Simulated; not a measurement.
# ZrInAu2, PBE: a self-consistent calculation at fixed positions

Program: an electronic-structure code (development build), plane waves with its own PAW datasets. The cell is strained, with displaced atoms. It was generated, and needn't be a real material.

## Input

Lengths are in Å, energies in eV and positions fractional. Keys for the starting density, mixing and convergence are left out.

```yaml
crystal:
  lattice:
    - [0.003782, 3.447766, 3.452231]
    - [3.448382, 0.003934, 3.452079]
    - [3.44255, 3.441781, 0.009766]
  atoms:
    - { symbol: Zr, position: [0.447266, 0.534308, 0.558572] }
    - { symbol: In, position: [0.992053, 0.983635, 0.032012] }
    - { symbol: Au, position: [0.3679, 0.245875, 0.197204] }
    - { symbol: Au, position: [0.763452, 0.736321, 0.715506] }
kpoints:
  mp_grid: { grid: [5, 5, 5], shift: [0.5, 0.5, 0.5] }
magnetization:
  spin_polarized: false
scf:
  occupations: { method: fermi_dirac }
  lower_state_search: "off"
hamiltonian:
  pseudopotentials: { kind: paw }
  xc: pbe
basis:
  ecutwfc: 420
```

## Result

- Free energy: -36081.2392 eV per cell, -9020.3098 eV per atom (its zero depends on the PAW datasets)
- Energy extrapolated to zero smearing: -36081.2123 eV per cell
- Valence electrons: 63
- k-points at the start of the run: 63
- Spin: not polarised

Electrons near each atom are the smooth valence density's integral over a sphere (radii in Å: Zr 1.40, In 1.40, Au 1.40). The spheres may overlap, only waves up to 11 Å⁻¹ are summed, and the values aren't ionic charges.

| Atom | Electrons |
|---|---|
| Zr 1 | 10.02 |
| In 2 | 11.59 |
| Au 3 | 18.03 |
| Au 4 | 17.96 |

Long-wave Fourier components of the smooth valence density, as its integral over the cell times exp(-iG·r), in electrons:

| h k l | d, Å | Re | Im |
|---|---|---|---|
| 1 1 1 | 3.984 | 10.2 | 0.80 |
| 1 0 0 | 3.978 | -6.40 | 1.60 |
| 0 1 0 | 3.978 | 0.86 | 2.58 |
| 0 0 1 | 3.969 | 3.50 | 1.42 |
| 1 1 0 | 3.447 | -7.84 | 10.7 |
| 0 1 1 | 3.444 | -10.7 | -13.1 |
| 1 0 1 | 3.443 | -9.81 | 1.96 |
| 1 2 1 | 2.440 | 27.8 | -2.11 |
| 2 1 1 | 2.439 | 23.9 | -6.85 |
| 1 -1 0 | 2.435 | 25.8 | -6.11 |
| 1 1 2 | 2.434 | 27.3 | -0.55 |
| 1 0 -1 | 2.433 | 22.6 | -6.65 |
| 0 1 -1 | 2.433 | 28.4 | -1.56 |
| 2 2 1 | 2.081 | -6.69 | 4.90 |

This state isn't known to be the ground state.
